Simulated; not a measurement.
# SeS3Na2Fe2, r2SCAN: a self-consistent calculation at fixed positions

Program: an electronic-structure code (development build), plane waves with its own PAW datasets. The cell is a crystal's, with a point defect. It was generated, and needn't be a real material.

## Input

Lengths are in Å, energies in eV and positions fractional. Keys for the starting density, mixing and convergence are left out.

```yaml
crystal:
  lattice:
    - [0.051937, -0.052717, 5.354132]
    - [6.321038, -0.012894, 0.060112]
    - [3.123379, 5.419698, -2.699873]
  atoms:
    - { symbol: Se, position: [0.833366, 0.081631, 0.232466] }
    - { symbol: S, position: [0.641083, 0.890002, 0.768067] }
    - { symbol: S, position: [0.135466, 0.313697, 0.784991] }
    - { symbol: S, position: [0.364724, 0.672562, 0.237828] }
    - { symbol: Na, position: [0.298228, 0.721603, 0.590043] }
    - { symbol: Na, position: [0.730992, 0.27269, 0.45025] }
    - { symbol: Fe, position: [0.017028, 0.005484, 0.005621] }
    - { symbol: Fe, position: [0.486992, 0.041859, 0.978652] }
kpoints:
  mp_grid: { grid: [4, 4, 4], shift: [0.0, 0.0, 0.5] }
magnetization:
  spin_polarized: false
scf:
  occupations: { method: fermi_dirac }
  lower_state_search: "off"
hamiltonian:
  pseudopotentials: { kind: paw }
  xc: r2scan
basis:
  ecutwfc: 500
```

## Result

- Free energy: -20146.6807 eV per cell, -2518.3351 eV per atom (its zero depends on the PAW datasets)
- Energy extrapolated to zero smearing: -20146.5683 eV per cell
- Valence electrons: 84
- k-points at the start of the run: 32
- Spin: not polarised

Electrons near each atom are the smooth valence density's integral over a sphere (radii in Å: Se 1.40, S 1.32, Na 1.40, Fe 1.40). The spheres may overlap, only waves up to 11 Å⁻¹ are summed, and the values aren't ionic charges.

| Atom | Electrons |
|---|---|
| Se 1 | 15.34 |
| S 2 | 5.30 |
| S 3 | 5.61 |
| S 4 | 5.31 |
| Na 5 | 8.49 |
| Na 6 | 8.50 |
| Fe 7 | 15.98 |
| Fe 8 | 16.25 |

Long-wave Fourier components of the smooth valence density, as its integral over the cell times exp(-iG·r), in electrons:

| h k l | d, Å | Re | Im |
|---|---|---|---|
| 0 1 0 | 5.464 | 37.2 | -8.20 |
| 0 1 1 | 5.445 | 23.6 | -11.5 |
| 0 0 1 | 5.399 | 17.5 | -6.18 |
| 1 0 -1 | 4.833 | -10.7 | 4.14 |
| 1 0 0 | 4.759 | 0.67 | 6.27 |
| 1 1 0 | 4.124 | 22.1 | 4.59 |
| 1 -1 -1 | 4.046 | 6.17 | -3.02 |
| 1 1 -1 | 3.305 | -17.4 | 20.9 |
| 1 -1 -2 | 3.257 | -13.3 | -22.7 |
| 1 1 1 | 3.250 | -6.23 | -17.0 |
| 1 -1 0 | 3.219 | -11.6 | 16.2 |
| 0 2 1 | 3.160 | 19.4 | -13.1 |
| 0 1 -1 | 3.133 | 32.9 | 3.05 |
| 0 1 2 | 3.123 | 22.2 | -1.69 |

This state isn't known to be the ground state.
